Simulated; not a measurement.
# RbScCl2, r2SCAN: a self-consistent calculation at fixed positions

Program: an electronic-structure code (development build), plane waves with its own PAW datasets. The cell is a known structure type with other elements put in, then strained and with its atoms displaced. It was generated, and needn't be a real material.

## Input

Lengths are in Å, energies in eV and positions fractional. Keys for the starting density, mixing and convergence are left out.

```yaml
crystal:
  lattice:
    - [2.128953, 3.411434, -0.048611]
    - [-2.008251, 3.341747, 0.013621]
    - [-0.162947, -2.290892, 7.615512]
  atoms:
    - { symbol: Rb, position: [0.014943, 0.033486, 0.985854] }
    - { symbol: Sc, position: [0.442355, 0.563622, 0.486298] }
    - { symbol: Cl, position: [0.274674, 0.136437, 0.667041] }
    - { symbol: Cl, position: [0.811006, 0.834041, 0.342041] }
kpoints:
  mp_grid: { grid: [5, 5, 3], shift: [0.0, 0.0, 0.5] }
magnetization:
  spin_polarized: false
scf:
  occupations: { method: fermi_dirac }
  lower_state_search: "off"
hamiltonian:
  pseudopotentials: { kind: paw }
  xc: r2scan
basis:
  ecutwfc: 500
```

## Result

- Free energy: -7590.7431 eV per cell, -1897.6858 eV per atom (its zero depends on the PAW datasets)
- Energy extrapolated to zero smearing: -7590.6829 eV per cell
- Valence electrons: 34
- k-points at the start of the run: 38
- Spin: not polarised

Electrons near each atom are the smooth valence density's integral over a sphere (radii in Å: Rb 1.40, Sc 1.40, Cl 1.28). The spheres may overlap, only waves up to 11 Å⁻¹ are summed, and the values aren't ionic charges.

| Atom | Electrons |
|---|---|
| Rb 1 | 7.48 |
| Sc 2 | 9.79 |
| Cl 3 | 6.36 |
| Cl 4 | 6.35 |

Long-wave Fourier components of the smooth valence density, as its integral over the cell times exp(-iG·r), in electrons:

| h k l | d, Å | Re | Im |
|---|---|---|---|
| 0 0 1 | 7.601 | -8.71 | 0.01 |
| 0 0 2 | 3.800 | 8.44 | 2.45 |
| 1 0 0 | 3.520 | -0.89 | -3.36 |
| 1 0 -1 | 3.448 | 4.24 | 2.90 |
| 0 1 0 | 3.443 | 3.06 | 2.25 |
| 1 1 -1 | 3.343 | -4.05 | -0.68 |
| 0 1 -1 | 3.302 | 2.58 | -5.66 |
| 1 1 0 | 3.228 | 5.48 | -0.58 |
| 0 1 1 | 2.994 | 12.9 | -2.31 |
| 1 0 1 | 2.990 | 15.1 | 1.17 |
| 1 1 -2 | 2.917 | 15.9 | -3.89 |
| 1 0 -2 | 2.861 | 3.14 | -3.44 |
| 0 1 -2 | 2.735 | 1.23 | 2.27 |
| 1 1 1 | 2.700 | 3.29 | -2.24 |

This state isn't known to be the ground state.
